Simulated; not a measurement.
# Bi2Mg2Sr, r2SCAN: a self-consistent calculation at fixed positions

Program: an electronic-structure code (development build), plane waves with its own PAW datasets. The cell is a known structure type with other elements put in, then strained and with its atoms displaced. It was generated, and needn't be a real material.

## Input

Lengths are in Å, energies in eV and positions fractional. Keys for the starting density, mixing and convergence are left out.

```yaml
crystal:
  lattice:
    - [2.413992, 4.078778, -0.065821]
    - [-2.499361, 4.128066, -0.053675]
    - [-0.020543, -0.116689, 8.035763]
  atoms:
    - { symbol: Bi, position: [0.319647, 0.342689, 0.260672] }
    - { symbol: Bi, position: [0.7133, 0.683671, 0.732689] }
    - { symbol: Mg, position: [0.379234, 0.314707, 0.632882] }
    - { symbol: Mg, position: [0.644187, 0.678595, 0.368239] }
    - { symbol: Sr, position: [0.049175, 0.988956, 0.004092] }
kpoints:
  mp_grid: { grid: [4, 4, 3], shift: [0.0, 0.5, 0.0] }
magnetization:
  spin_polarized: false
scf:
  occupations: { method: gaussian, width: 0.0539 }
  lower_state_search: "off"
hamiltonian:
  pseudopotentials: { kind: paw }
  xc: r2scan
basis:
  ecutwfc: 500
```

## Result

- Free energy: -32233.6571 eV per cell, -6446.7314 eV per atom (its zero depends on the PAW datasets)
- Energy extrapolated to zero smearing: -32233.6571 eV per cell
- Valence electrons: 60
- k-points at the start of the run: 24
- Spin: not polarised

Electrons near each atom are the smooth valence density's integral over a sphere (radii in Å: Bi 1.40, Mg 1.40, Sr 1.40). The spheres may overlap, only waves up to 11 Å⁻¹ are summed, and the values aren't ionic charges.

| Atom | Electrons |
|---|---|
| Bi 1 | 13.08 |
| Bi 2 | 13.07 |
| Mg 3 | 8.84 |
| Mg 4 | 8.84 |
| Sr 5 | 7.97 |

Long-wave Fourier components of the smooth valence density, as its integral over the cell times exp(-iG·r), in electrons:

| h k l | d, Å | Re | Im |
|---|---|---|---|
| 0 0 1 | 8.033 | -6.31 | -0.23 |
| 0 1 0 | 4.253 | -10.6 | 1.17 |
| 1 0 0 | 4.177 | -11.7 | -0.40 |
| 1 1 0 | 4.101 | -14.1 | 1.49 |
| 0 0 2 | 4.017 | -15.8 | -1.16 |
| 0 1 -1 | 3.775 | 17.7 | -1.49 |
| 0 1 1 | 3.743 | 4.03 | 1.52 |
| 1 0 -1 | 3.736 | 23.0 | -3.87 |
| 1 1 -1 | 3.697 | 7.08 | 0.79 |
| 1 0 1 | 3.677 | 2.96 | -1.59 |
| 1 1 1 | 3.611 | 14.0 | -3.60 |
| 0 1 -2 | 2.936 | 22.5 | 0.31 |
| 1 0 -2 | 2.924 | 17.8 | -2.21 |
| 1 1 -2 | 2.912 | 3.93 | -3.03 |

This state isn't known to be the ground state.
